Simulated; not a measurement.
# Gd4Sb4Hg4, PBE: a self-consistent calculation at fixed positions

Program: an electronic-structure code (development build), plane waves with its own PAW datasets. The cell is a known structure type with other elements put in, then strained and with its atoms displaced. It was generated, and needn't be a real material.

## Input

Lengths are in Å, energies in eV and positions fractional. Keys for the starting density, mixing and convergence are left out.

```yaml
crystal:
  lattice:
    - [8.13499, 0.009407, -0.007749]
    - [0.005631, 4.898499, -0.018919]
    - [-0.008463, -0.034514, 8.892133]
  atoms:
    - { symbol: Gd, position: [0.008276, 0.223431, 0.700942] }
    - { symbol: Gd, position: [0.474612, 0.734557, 0.185152] }
    - { symbol: Gd, position: [0.517923, 0.272561, 0.80365] }
    - { symbol: Gd, position: [0.988422, 0.774182, 0.301671] }
    - { symbol: Sb, position: [0.250631, 0.237873, 0.394704] }
    - { symbol: Sb, position: [0.230821, 0.747104, 0.889114] }
    - { symbol: Sb, position: [0.763599, 0.240904, 0.094185] }
    - { symbol: Sb, position: [0.73581, 0.735906, 0.599715] }
    - { symbol: Hg, position: [0.152969, 0.278914, 0.073808] }
    - { symbol: Hg, position: [0.359756, 0.732083, 0.572154] }
    - { symbol: Hg, position: [0.638203, 0.231379, 0.439014] }
    - { symbol: Hg, position: [0.86198, 0.748937, 0.933227] }
kpoints:
  mp_grid: { grid: [3, 4, 2], shift: [0.5, 0.0, 0.0] }
magnetization:
  spin_polarized: false
scf:
  occupations: { method: fermi_dirac }
  lower_state_search: "off"
hamiltonian:
  pseudopotentials: { kind: paw }
  xc: pbe
basis:
  ecutwfc: 420
```

## Result

- Free energy: -118498.9488 eV per cell, -9874.9124 eV per atom (its zero depends on the PAW datasets)
- Energy extrapolated to zero smearing: -118497.0997 eV per cell
- Valence electrons: 212
- k-points at the start of the run: 14
- Spin: not polarised

Electrons near each atom are the smooth valence density's integral over a sphere (radii in Å: Gd 1.40, Sb 1.40, Hg 1.40). The spheres may overlap, only waves up to 11 Å⁻¹ are summed, and the values aren't ionic charges.

| Atom | Electrons |
|---|---|
| Gd 1 | 15.77 |
| Gd 2 | 15.76 |
| Gd 3 | 15.77 |
| Gd 4 | 15.77 |
| Sb 5 | 13.11 |
| Sb 6 | 13.12 |
| Sb 7 | 13.10 |
| Sb 8 | 13.11 |
| Hg 9 | 18.62 |
| Hg 10 | 18.60 |
| Hg 11 | 18.60 |
| Hg 12 | 18.62 |

Long-wave Fourier components of the smooth valence density, as its integral over the cell times exp(-iG·r), in electrons:

| h k l | d, Å | Re | Im |
|---|---|---|---|
| 0 0 1 | 8.892 | 1.35 | 1.75 |
| 1 0 0 | 8.135 | 0.63 | -1.65 |
| 1 0 -1 | 6.008 | 25.7 | 0.38 |
| 1 0 1 | 5.996 | 19.5 | -1.96 |
| 0 1 0 | 4.898 | -1.57 | 0.37 |
| 0 0 2 | 4.446 | 12.4 | -2.52 |
| 0 1 -1 | 4.304 | -1.31 | 2.98 |
| 0 1 1 | 4.277 | -8.07 | -1.55 |
| 1 1 0 | 4.201 | 6.97 | 4.90 |
| 1 -1 0 | 4.192 | 4.46 | 3.03 |
| 2 0 0 | 4.067 | -5.88 | -0.26 |
| 1 0 -2 | 3.904 | -5.32 | 0.31 |
| 1 0 2 | 3.898 | -0.61 | 8.31 |
| 1 1 -1 | 3.809 | -9.29 | -2.33 |

This state isn't known to be the ground state.
